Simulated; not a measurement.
# Si2S2Fe2, ωPBEh: a self-consistent calculation at fixed positions

Program: an electronic-structure code (development build), plane waves with its own PAW datasets. The cell is a known structure type with other elements put in, at an estimated volume. It was generated, and needn't be a real material.

## Input

Lengths are in Å, energies in eV and positions fractional. Keys for the starting density, mixing and convergence are left out.

```yaml
crystal:
  lattice:
    - [3.46416, 0.0, 0.0]
    - [0.0, 3.46416, 0.0]
    - [0.0, 0.0, 7.874864]
  atoms:
    - { symbol: Si, position: [0.0, 0.0, 0.0] }
    - { symbol: Si, position: [0.5, 0.5, 0.0] }
    - { symbol: S, position: [0.0, 0.5, 0.622] }
    - { symbol: S, position: [0.5, 0.0, 0.378] }
    - { symbol: Fe, position: [0.0, 0.5, 0.271], spin: 4.0 }
    - { symbol: Fe, position: [0.5, 0.0, 0.729], spin: 4.0 }
kpoints:
  mp_grid: { grid: [3, 3, 1], shift: [0, 0, 0] }
magnetization:
  spin_polarized: true
scf:
  occupations: { method: gaussian, width: 0.2327 }
hamiltonian:
  pseudopotentials: { kind: paw }
  xc: wpbeh
basis:
  ecutwfc: 420
```

## Result

The hybrid ran on the mesh above. Its free energy and density were then corrected to a 5×5×3 mesh, by adding the change that a PBE run showed between the two meshes.

- Free energy: -12039.1164 eV per cell, -2006.5194 eV per atom (its zero depends on the PAW datasets)
- Valence electrons: 52
- Spin: collinear
- Total spin moment of the cell: about 8.7 μB

Electrons near each atom are the smooth valence density's integral over a sphere (radii in Å: Si 1.40, S 1.32, Fe 1.40). The spheres may overlap, only waves up to 11 Å⁻¹ are summed, and the values aren't ionic charges. The spin moments are the program's own, from other spheres that don't overlap.

| Atom | Electrons | Spin moment, μB |
|---|---|---|
| Si 1 | 3.53 | 0.07 |
| Si 2 | 3.53 | 0.07 |
| S 3 | 5.32 | 0.36 |
| S 4 | 5.32 | 0.36 |
| Fe 5 | 15.08 | 3.70 |
| Fe 6 | 15.08 | 3.70 |

Long-wave Fourier components of the smooth valence density, as its integral over the cell times exp(-iG·r), in electrons:

| h k l | d, Å | Re | Im |
|---|---|---|---|
| 0 0 1 | 7.875 | -5.05 | 0.00 |
| 0 0 2 | 3.937 | -20.6 | 0.00 |
| 0 1 1 | 3.171 | 0.00 | 18.9 |
| 0 1 -1 | 3.171 | 0.00 | -18.9 |
| 1 0 1 | 3.171 | 0.00 | -19.0 |
| 1 0 -1 | 3.171 | 0.00 | 19.0 |
| 0 0 3 | 2.625 | 12.0 | 0.00 |
| 0 1 2 | 2.601 | 0.00 | -1.33 |
| 0 1 -2 | 2.601 | 0.00 | 1.33 |
| 1 0 2 | 2.601 | 0.00 | 1.35 |
| 1 0 -2 | 2.601 | 0.00 | -1.35 |
| 1 1 0 | 2.450 | -22.3 | 0.00 |
| 1 -1 0 | 2.450 | -22.3 | 0.00 |
| 1 1 1 | 2.339 | 5.21 | 0.00 |

This state isn't known to be the ground state. A hybrid can settle in a wrong state on a partly filled d or f shell, so these values are doubtful.
